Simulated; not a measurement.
# F8Na2Au2, a composed functional: a self-consistent calculation at fixed positions

Program: an electronic-structure code (development build), plane waves with its own PAW datasets. The cell is strained, with displaced atoms. It was generated, and needn't be a real material.

## Input

Lengths are in Å, energies in eV and positions fractional. Keys for the starting density, mixing and convergence are left out.

```yaml
crystal:
  lattice:
    - [0.078162, 5.765831, 0.079417]
    - [5.739135, 0.078162, -0.079865]
    - [2.98292, 2.848141, -5.131772]
  atoms:
    - { symbol: F, position: [0.777595, 0.312084, 0.741649] }
    - { symbol: F, position: [0.314798, 0.45072, 0.730891] }
    - { symbol: F, position: [0.469104, 0.950489, 0.723251] }
    - { symbol: F, position: [0.966768, 0.803415, 0.735038] }
    - { symbol: F, position: [0.68527, 0.562698, 0.244398] }
    - { symbol: F, position: [0.191383, 0.665021, 0.268728] }
    - { symbol: F, position: [0.053787, 0.194036, 0.262672] }
    - { symbol: F, position: [0.546572, 0.026135, 0.284889] }
    - { symbol: Na, position: [0.275973, 0.282032, 0.471744] }
    - { symbol: Na, position: [0.727459, 0.736199, 0.517212] }
    - { symbol: Au, position: [0.49678, 0.004873, 0.012718] }
    - { symbol: Au, position: [0.99174, 0.500642, 0.999402] }
kpoints:
  mp_grid: { grid: [4, 4, 4], shift: [0.0, 0.0, 0.0] }
magnetization:
  spin_polarized: false
scf:
  occupations: { method: methfessel_paxton, width: 0.0577 }
  lower_state_search: "off"
hamiltonian:
  pseudopotentials: { kind: paw }
  xc: { exchange: r2scan, correlation: pbe }
basis:
  ecutwfc: 500
```

## Result

- Free energy: -35777.6334 eV per cell, -2981.4694 eV per atom (its zero depends on the PAW datasets)
- Energy extrapolated to zero smearing: -35777.6334 eV per cell
- Valence electrons: 112
- k-points at the start of the run: 36
- Spin: not polarised

Electrons near each atom are the smooth valence density's integral over a sphere (radii in Å: F 0.96, Na 1.40, Au 1.40). The spheres may overlap, only waves up to 11 Å⁻¹ are summed, and the values aren't ionic charges.

| Atom | Electrons |
|---|---|
| F 1 | 6.74 |
| F 2 | 6.69 |
| F 3 | 6.67 |
| F 4 | 6.78 |
| F 5 | 6.72 |
| F 6 | 6.70 |
| F 7 | 6.73 |
| F 8 | 6.71 |
| Na 9 | 8.33 |
| Na 10 | 8.32 |
| Au 11 | 17.82 |
| Au 12 | 18.10 |

Long-wave Fourier components of the smooth valence density, as the integral over the cell of the density times exp(-iG·r), in electrons:

| h k l | d, Å | Re | Im |
|---|---|---|---|
| 0 0 1 | 5.128 | 10.3 | -1.67 |
| 1 0 0 | 5.087 | -4.20 | 0.61 |
| 0 1 1 | 5.069 | -1.02 | -1.49 |
| 1 0 1 | 4.963 | 0.44 | 1.67 |
| 0 1 0 | 4.946 | -3.22 | 0.79 |
| 1 1 1 | 4.123 | -23.3 | 1.19 |
| 1 -1 0 | 4.010 | -22.0 | 0.28 |
| 1 -1 -1 | 3.222 | -38.8 | -2.17 |
| 1 1 2 | 3.214 | -38.5 | 0.18 |
| 1 1 0 | 3.213 | -37.7 | 1.57 |
| 1 -1 1 | 3.099 | -31.6 | -3.36 |
| 1 0 -1 | 2.978 | 5.76 | 1.24 |
| 0 1 2 | 2.975 | 3.95 | -1.31 |
| 1 0 2 | 2.904 | 3.08 | 2.48 |

This state isn't known to be the ground state.
